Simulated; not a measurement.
# NiCoO6, PBEsol: a self-consistent calculation at fixed positions

Program: an electronic-structure code (development build), plane waves with its own PAW datasets. The cell is a known structure type with other elements put in, then strained and with its atoms displaced. It was generated, and needn't be a real material.

## Input

Lengths are in Å, energies in eV and positions fractional. Keys for the starting density, mixing and convergence are left out.

```yaml
crystal:
  lattice:
    - [4.626154, -0.000163, -0.000301]
    - [-2.313218, 4.006342, 0.000261]
    - [-0.000183, -2.67072, 4.258239]
  atoms:
    - { symbol: Ni, position: [0.987445, 0.000783, 0.002405], spin: 2, spin_axis: [-4.0e-05, -0.53133, 0.84716] }
    - { symbol: Co, position: [0.491574, 0.988334, 0.490353], spin: -3, spin_axis: [-4.0e-05, -0.53133, 0.84716] }
    - { symbol: O, position: [0.26136, 0.929872, 0.763022] }
    - { symbol: O, position: [0.84948, 0.094516, 0.799226] }
    - { symbol: O, position: [0.667347, 0.51499, 0.752235] }
    - { symbol: O, position: [0.759167, 0.087026, 0.216733] }
    - { symbol: O, position: [0.104265, 0.886416, 0.257736] }
    - { symbol: O, position: [0.345654, 0.494339, 0.240776] }
kpoints:
  mp_grid: { grid: [5, 5, 4], shift: [0.0, 0.0, 0.0] }
magnetization:
  noncollinear: true
  spin_orbit: false
scf:
  occupations: { method: fermi_dirac }
hamiltonian:
  pseudopotentials: { kind: paw }
  xc: pbesol
basis:
  ecutwfc: 420
```

## Result

- Free energy: -14245.4004 eV per cell, -1780.6751 eV per atom (its zero depends on the PAW datasets)
- Energy extrapolated to zero smearing: -14245.3114 eV per cell
- Valence electrons: 71
- k-points at the start of the run: 51
- Spin: spinor wavefunctions
- Total spin moment of the cell: about (0.0, 2.7, -4.3) μB

Electrons near each atom are the smooth valence density's integral over a sphere (radii in Å: Ni 1.38, Co 1.39, O 0.95). The spheres may overlap, only waves up to 11 Å⁻¹ are summed, and the values aren't ionic charges. The spin moments are the program's own, under a smooth weight round each atom that overlaps its neighbours', so an atom can show some of a neighbour's spin and they needn't add up to the total.

| Atom | Electrons | Spin moment (x, y, z), μB |
|---|---|---|
| Ni 1 | 21.98 | 0.00, 0.39, -0.62 |
| Co 2 | 18.30 | 0.00, 0.64, -1.02 |
| O 3 | 5.53 | 0.00, 0.42, -0.66 |
| O 4 | 5.72 | 0.00, 0.43, -0.68 |
| O 5 | 5.56 | 0.00, 0.38, -0.60 |
| O 6 | 5.69 | 0.00, 0.33, -0.53 |
| O 7 | 5.51 | 0.00, 0.29, -0.46 |
| O 8 | 5.57 | 0.00, 0.33, -0.52 |

Long-wave Fourier components of the smooth valence density, as its integral over the cell times exp(-iG·r), in electrons:

| h k l | d, Å | Re | Im |
|---|---|---|---|
| 0 0 1 | 4.258 | 4.16 | -1.26 |
| 1 -1 0 | 3.823 | 3.11 | 1.55 |
| 0 1 -1 | 3.823 | 2.30 | -1.87 |
| 1 0 0 | 3.823 | 2.42 | 1.64 |
| 1 0 -1 | 3.394 | 32.5 | 4.31 |
| 0 1 0 | 3.394 | 33.1 | 1.18 |
| 1 -1 1 | 3.394 | 33.0 | 2.81 |
| 1 -1 -1 | 2.498 | 17.4 | 2.99 |
| 0 1 -2 | 2.497 | 19.1 | -2.63 |
| 1 0 1 | 2.497 | 19.4 | 2.33 |
| 1 -2 1 | 2.313 | 13.0 | 1.59 |
| 2 -1 0 | 2.313 | 14.1 | 1.55 |
| 1 1 -1 | 2.313 | 12.2 | 4.02 |
| 1 0 -2 | 2.154 | 0.12 | 0.29 |

This state isn't known to be the ground state.
